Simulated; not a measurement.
# Tl2Na2, a composed functional: a self-consistent calculation at fixed positions

Program: an electronic-structure code (development build), plane waves with its own PAW datasets. The cell is strained, with displaced atoms. It was generated, and needn't be a real material.

## Input

Lengths are in Å, energies in eV and positions fractional. Keys for the starting density, mixing and convergence are left out.

```yaml
crystal:
  lattice:
    - [0.013185, 3.671626, 3.641271]
    - [3.658923, 7.6e-05, 3.654381]
    - [3.641169, 3.666981, 0.01783]
  atoms:
    - { symbol: Tl, position: [0.520657, 0.505975, 0.494423] }
    - { symbol: Tl, position: [0.764422, 0.754485, 0.740567] }
    - { symbol: Na, position: [0.986609, 0.98228, 0.005391] }
    - { symbol: Na, position: [0.251407, 0.273669, 0.248548] }
kpoints:
  mp_grid: { grid: [4, 4, 4], shift: [0.5, 0.5, 0.0] }
magnetization:
  spin_polarized: false
scf:
  occupations: { method: fermi_dirac }
  lower_state_search: "off"
hamiltonian:
  pseudopotentials: { kind: paw }
  xc: { exchange: { slater: 0.74, b88: 0.26 }, correlation: lyp }
basis:
  ecutwfc: 420
```

## Result

- Free energy: -25228.4084 eV per cell, -6307.1021 eV per atom (its zero depends on the PAW datasets)
- Energy extrapolated to zero smearing: -25228.3926 eV per cell
- Valence electrons: 44
- k-points at the start of the run: 32
- Spin: not polarised

Electrons near each atom are the smooth valence density's integral over a sphere (radii in Å: Tl 1.40, Na 1.40). The spheres may overlap, only waves up to 11 Å⁻¹ are summed, and the values aren't ionic charges.

| Atom | Electrons |
|---|---|
| Tl 1 | 11.34 |
| Tl 2 | 11.34 |
| Na 3 | 8.34 |
| Na 4 | 8.33 |

Long-wave Fourier components of the smooth valence density, as its integral over the cell times exp(-iG·r), in electrons:

| h k l | d, Å | Re | Im |
|---|---|---|---|
| 1 1 1 | 4.227 | -1.27 | 0.56 |
| 0 1 0 | 4.227 | -2.69 | 3.06 |
| 1 0 0 | 4.207 | -0.95 | 3.57 |
| 0 0 1 | 4.200 | -2.25 | 1.18 |
| 1 0 1 | 3.669 | -0.04 | -0.17 |
| 0 1 1 | 3.643 | 0.05 | 1.27 |
| 1 1 0 | 3.639 | -0.11 | 2.11 |
| 1 -1 0 | 2.587 | 23.7 | -0.18 |
| 1 2 1 | 2.586 | 23.2 | -1.61 |
| 2 1 1 | 2.585 | 23.3 | -1.79 |
| 1 1 2 | 2.584 | 23.6 | -0.63 |
| 0 1 -1 | 2.582 | 23.6 | -0.99 |
| 1 0 -1 | 2.564 | 23.4 | -1.15 |
| 2 1 2 | 2.211 | 0.77 | 1.04 |

This state isn't known to be the ground state.
